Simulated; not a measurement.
# Ta4Ga4Se4Si, r2SCAN: a self-consistent calculation at fixed positions

Program: an electronic-structure code (development build), plane waves with its own PAW datasets. The cell is a slab in vacuum. It was generated, and needn't be a real material.

## Input

Lengths are in Å, energies in eV and positions fractional. Keys for the starting density, mixing and convergence are left out.

```yaml
crystal:
  lattice:
    - [7.201108, 0.0, 0.0]
    - [-3.664684, 6.188895, 0.0]
    - [0.0, 0.0, 21.72607224]
  atoms:
    - { symbol: Ta, position: [0.491217, 0.874768, 0.59650326] }
    - { symbol: Ta, position: [0.106748, 0.495061, 0.60876499] }
    - { symbol: Ta, position: [0.077831, 0.924693, 0.60183128] }
    - { symbol: Ta, position: [0.269329, 0.742967, 0.49537541] }
    - { symbol: Ga, position: [0.575409, 0.930691, 0.4106689] }
    - { symbol: Ga, position: [0.095055, 0.480021, 0.39863213] }
    - { symbol: Ga, position: [0.109446, 0.891113, 0.41226746] }
    - { symbol: Ga, position: [0.941152, 0.134722, 0.5313954] }
    - { symbol: Se, position: [0.884697, 0.564212, 0.53464482] }
    - { symbol: Se, position: [0.387891, 0.102538, 0.53806137] }
    - { symbol: Se, position: [0.410178, 0.542226, 0.53555579] }
    - { symbol: Se, position: [0.579533, 0.446513, 0.39123501] }
    - { symbol: Si, position: [0.908067, 0.117767, 0.43072859] }
kpoints:
  mp_grid: { grid: [3, 3, 1], shift: [0.5, 0.5, 0.0] }
magnetization:
  spin_polarized: false
scf:
  occupations: { method: fermi_dirac }
  lower_state_search: "off"
hamiltonian:
  pseudopotentials: { kind: paw }
  xc: r2scan
efield:
  axis: 3
  dipole_correction: true
  amplitude: -0.049
basis:
  ecutwfc: 500
```

## Result

- Free energy: -77478.8372 eV per cell, -5959.9106 eV per atom (its zero depends on the PAW datasets)
- Energy extrapolated to zero smearing: -77478.6456 eV per cell
- Valence electrons: 172
- k-points at the start of the run: 5
- Spin: not polarised

Electrons near each atom are the smooth valence density's integral over a sphere (radii in Å: Ta 1.40, Ga 1.40, Se 1.40, Si 1.40). The spheres may overlap, only waves up to 11 Å⁻¹ are summed, and the values aren't ionic charges.

| Atom | Electrons |
|---|---|
| Ta 1 | 11.31 |
| Ta 2 | 11.16 |
| Ta 3 | 11.06 |
| Ta 4 | 11.74 |
| Ga 5 | 12.04 |
| Ga 6 | 11.84 |
| Ga 7 | 11.71 |
| Ga 8 | 12.20 |
| Se 9 | 15.18 |
| Se 10 | 15.44 |
| Se 11 | 15.37 |
| Se 12 | 14.70 |
| Si 13 | 3.69 |

Long-wave Fourier components of the smooth valence density, as its integral over the cell times exp(-iG·r), in electrons:

| h k l | d, Å | Re | Im |
|---|---|---|---|
| 0 0 1 | 21.726 | -151 | 2.90 |
| 0 0 2 | 10.863 | 96.1 | -7.07 |
| 0 0 3 | 7.242 | -31.9 | 13.9 |
| 1 -1 0 | 6.252 | -19.5 | -0.80 |
| 1 0 0 | 6.196 | 2.23 | -26.5 |
| 0 1 0 | 6.189 | -5.50 | 19.2 |
| 1 -1 1 | 6.008 | 13.5 | -2.91 |
| 1 -1 -1 | 6.008 | 20.8 | 4.43 |
| 1 0 1 | 5.959 | 6.98 | 29.7 |
| 1 0 -1 | 5.959 | -10.1 | 17.4 |
| 0 1 1 | 5.952 | 0.53 | -10.7 |
| 0 1 -1 | 5.952 | 7.39 | -22.5 |
| 0 0 4 | 5.431 | -18.0 | -24.0 |
| 1 -1 2 | 5.419 | -6.39 | 3.87 |

This state isn't known to be the ground state.
